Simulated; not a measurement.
# Si4Y4Ho4, a composed functional: a self-consistent calculation at fixed positions

Program: an electronic-structure code (development build), plane waves with its own PAW datasets. The cell is a known structure type with other elements put in, at an estimated volume. It was generated, and needn't be a real material.

## Input

Lengths are in Å, energies in eV and positions fractional. Keys for the starting density, mixing and convergence are left out.

```yaml
crystal:
  lattice:
    - [7.234677, 0.0, 0.0]
    - [0.0, 4.459514, 0.0]
    - [0.0, 0.0, 7.961243]
  atoms:
    - { symbol: Si, position: [0.7038, 0.25, 0.3897] }
    - { symbol: Si, position: [0.7962, 0.75, 0.8897] }
    - { symbol: Si, position: [0.2038, 0.25, 0.1103] }
    - { symbol: Si, position: [0.2962, 0.75, 0.6103] }
    - { symbol: "Y", position: [0.343, 0.25, 0.43484] }
    - { symbol: "Y", position: [0.157, 0.75, 0.93484] }
    - { symbol: "Y", position: [0.843, 0.25, 0.06516] }
    - { symbol: "Y", position: [0.657, 0.75, 0.56516] }
    - { symbol: Ho, position: [0.9937, 0.25, 0.6863] }
    - { symbol: Ho, position: [0.5063, 0.75, 0.1863] }
    - { symbol: Ho, position: [0.4937, 0.25, 0.8137] }
    - { symbol: Ho, position: [0.0063, 0.75, 0.3137] }
kpoints:
  mp_grid: { grid: [3, 4, 3], shift: [0.5, 0.5, 0.5] }
magnetization:
  spin_polarized: false
scf:
  occupations: { method: fermi_dirac }
  lower_state_search: standard
hamiltonian:
  pseudopotentials: { kind: paw }
  xc: { exchange: r2scan, correlation: pbe }
basis:
  ecutwfc: 500
```

## Result

- Free energy: -63301.4949 eV per cell, -5275.1246 eV per atom (its zero depends on the PAW datasets)
- Energy extrapolated to zero smearing: -63300.6909 eV per cell
- Valence electrons: 144
- k-points at the start of the run: 18 (the crystal's symmetry wasn't imposed)
- Spin: not polarised

Electrons near each atom are the smooth valence density's integral over a sphere (radii in Å: Si 1.40, Y 1.40, Ho 1.40). The spheres may overlap, only waves up to 11 Å⁻¹ are summed, and the values aren't ionic charges.

| Atom | Electrons |
|---|---|
| Si 1 | 3.66 |
| Si 2 | 3.66 |
| Si 3 | 3.66 |
| Si 4 | 3.66 |
| Y 5 | 9.26 |
| Y 6 | 9.26 |
| Y 7 | 9.26 |
| Y 8 | 9.26 |
| Ho 9 | 18.98 |
| Ho 10 | 18.98 |
| Ho 11 | 18.98 |
| Ho 12 | 18.98 |

Long-wave Fourier components of the smooth valence density, as its integral over the cell times exp(-iG·r), in electrons:

| h k l | d, Å | Re | Im |
|---|---|---|---|
| 1 0 1 | 5.354 | -8.07 | 0.00 |
| 1 0 -1 | 5.354 | -8.07 | 0.00 |
| 0 0 2 | 3.981 | -23.6 | 0.00 |
| 0 1 1 | 3.891 | 42.0 | 0.00 |
| 0 1 -1 | 3.891 | -42.0 | 0.00 |
| 1 1 0 | 3.796 | 0.03 | 0.00 |
| 1 -1 0 | 3.796 | 0.03 | 0.00 |
| 2 0 0 | 3.617 | 44.6 | 0.00 |
| 1 0 2 | 3.488 | 10.3 | 0.00 |
| 1 0 -2 | 3.488 | -10.3 | 0.00 |
| 1 1 1 | 3.427 | 12.9 | 0.00 |
| 1 1 -1 | 3.427 | 12.9 | 0.00 |
| 1 -1 1 | 3.427 | -12.9 | 0.00 |
| 1 -1 -1 | 3.427 | -12.9 | 0.00 |

This state isn't known to be the ground state.
